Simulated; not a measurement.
# Ir2S4, a composed functional: a self-consistent calculation at fixed positions

Program: an electronic-structure code (development build), plane waves with its own PAW datasets. The cell is a known structure type with other elements put in, at an estimated volume. It was generated, and needn't be a real material.

## Input

Lengths are in Å, energies in eV and positions fractional. Keys for the starting density, mixing and convergence are left out.

```yaml
crystal:
  lattice:
    - [3.39204546, 0.0, 0.0]
    - [0.0, 4.54581486, 0.0]
    - [0.0, 0.0, 5.42252831]
  atoms:
    - { symbol: Ir, position: [0.0, 0.0, 0.0] }
    - { symbol: Ir, position: [0.5, 0.5, 0.5] }
    - { symbol: S, position: [0.0, 0.21, 0.37] }
    - { symbol: S, position: [0.5, 0.29, 0.87] }
    - { symbol: S, position: [0.0, 0.79, 0.63] }
    - { symbol: S, position: [0.5, 0.71, 0.13] }
kpoints:
  mp_grid: { grid: [5, 4, 4], shift: [0.0, 0.5, 0.0] }
magnetization:
  spin_polarized: false
scf:
  occupations: { method: fermi_dirac, width: 0.0366 }
  lower_state_search: "off"
hamiltonian:
  pseudopotentials: { kind: paw }
  xc: { exchange: { pbe: 0.13, slater: 0.87 }, correlation: vwn5 }
basis:
  ecutwfc: 420
```

## Result

- Free energy: -26927.9649 eV per cell, -4487.9941 eV per atom (its zero depends on the PAW datasets)
- Energy extrapolated to zero smearing: -26927.9560 eV per cell
- Valence electrons: 58
- k-points at the start of the run: 18
- Spin: not polarised

Electrons near each atom are the smooth valence density's integral over a sphere (radii in Å: Ir 1.40, S 1.32). The spheres may overlap, only waves up to 11 Å⁻¹ are summed, and the values aren't ionic charges.

| Atom | Electrons |
|---|---|
| Ir 1 | 16.87 |
| Ir 2 | 16.87 |
| S 3 | 5.93 |
| S 4 | 5.93 |
| S 5 | 5.93 |
| S 6 | 5.93 |

Long-wave Fourier components of the smooth valence density, as its integral over the cell times exp(-iG·r), in electrons:

| h k l | d, Å | Re | Im |
|---|---|---|---|
| 0 1 1 | 3.484 | 20.4 | 0.00 |
| 0 1 -1 | 3.484 | 20.4 | 0.00 |
| 1 0 1 | 2.876 | 12.5 | 0.00 |
| 1 0 -1 | 2.876 | 12.5 | 0.00 |
| 1 1 0 | 2.719 | 20.0 | 0.00 |
| 1 -1 0 | 2.719 | 20.0 | 0.00 |
| 0 0 2 | 2.711 | 17.4 | 0.00 |
| 1 1 1 | 2.430 | -4.68 | 0.00 |
| 1 1 -1 | 2.430 | 4.68 | 0.00 |
| 1 -1 1 | 2.430 | 4.68 | 0.00 |
| 1 -1 -1 | 2.430 | -4.68 | 0.00 |
| 0 1 2 | 2.329 | 5.67 | 0.00 |
| 0 1 -2 | 2.329 | -5.67 | 0.00 |
| 0 2 0 | 2.273 | 9.26 | 0.00 |

This state isn't known to be the ground state.
